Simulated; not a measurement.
# PtO2Cu3, r2SCAN +U: a self-consistent calculation at fixed positions

Program: an electronic-structure code (development build), plane waves with its own PAW datasets. The cell is a known structure type with other elements put in, at an estimated volume. It was generated, and needn't be a real material.

## Input

Lengths are in Å, energies in eV and positions fractional. Keys for the starting density, mixing and convergence are left out.

```yaml
crystal:
  lattice:
    - [2.30688614, 3.99564177, 0.0]
    - [-2.30688614, 3.99564177, 0.0]
    - [0.0, 0.0, 4.78250497]
  atoms:
    - { symbol: Pt, position: [0.0, 0.0, 0.5] }
    - { symbol: O, position: [0.3333, 0.3334, 0.19] }
    - { symbol: O, position: [0.6667, 0.6666, 0.81] }
    - { symbol: Cu, position: [0.5, 0.0, 0.0] }
    - { symbol: Cu, position: [0.5, 0.5, 0.0] }
    - { symbol: Cu, position: [0.0, 0.5, 0.0] }
kpoints:
  mp_grid: { grid: [5, 5, 4], shift: [0.0, 0.0, 0.0] }
magnetization:
  spin_polarized: true
scf:
  occupations: { method: gaussian, width: 0.0348 }
hamiltonian:
  pseudopotentials: { kind: paw }
  xc: r2scan
  hubbard:
    projectors: all-electron-ortho-atomic
    sites: [{ species: Cu, l: d, u_eff: 1.3 }]
basis:
  ecutwfc: 500
```

## Result

- Free energy: -33556.1028 eV per cell, -5592.6838 eV per atom (its zero depends on the PAW datasets)
- Energy extrapolated to zero smearing: -33556.1017 eV per cell
- Valence electrons: 87
- k-points at the start of the run: 33
- Spin: collinear, with every site's spin moment under 0.01 μB

Electrons near each atom are the smooth valence density's integral over a sphere (radii in Å: Pt 1.40, O 0.95, Cu 1.40). The spheres may overlap, only waves up to 11 Å⁻¹ are summed, and the values aren't ionic charges.

| Atom | Electrons |
|---|---|
| Pt 1 | 16.55 |
| O 2 | 6.22 |
| O 3 | 6.22 |
| Cu 4 | 20.86 |
| Cu 5 | 20.87 |
| Cu 6 | 20.87 |

Long-wave Fourier components of the smooth valence density, as its integral over the cell times exp(-iG·r), in electrons:

| h k l | d, Å | Re | Im |
|---|---|---|---|
| 0 0 1 | 4.782 | 39.7 | 0.00 |
| 0 1 0 | 3.996 | -7.76 | 0.00 |
| 1 0 0 | 3.996 | -7.75 | 0.00 |
| 1 1 0 | 3.996 | -7.75 | 0.00 |
| 0 1 1 | 3.066 | -34.6 | 0.00 |
| 0 1 -1 | 3.066 | -20.1 | 0.00 |
| 1 0 1 | 3.066 | -34.6 | 0.00 |
| 1 0 -1 | 3.066 | -20.1 | 0.00 |
| 1 1 1 | 3.066 | -20.1 | 0.00 |
| 1 1 -1 | 3.066 | -34.6 | 0.00 |
| 0 0 2 | 2.391 | 41.8 | 0.00 |
| 1 -1 0 | 2.307 | 2.79 | 0.00 |
| 1 2 0 | 2.307 | 2.79 | 0.00 |
| 2 1 0 | 2.307 | 2.79 | 0.00 |

This state isn't known to be the ground state.
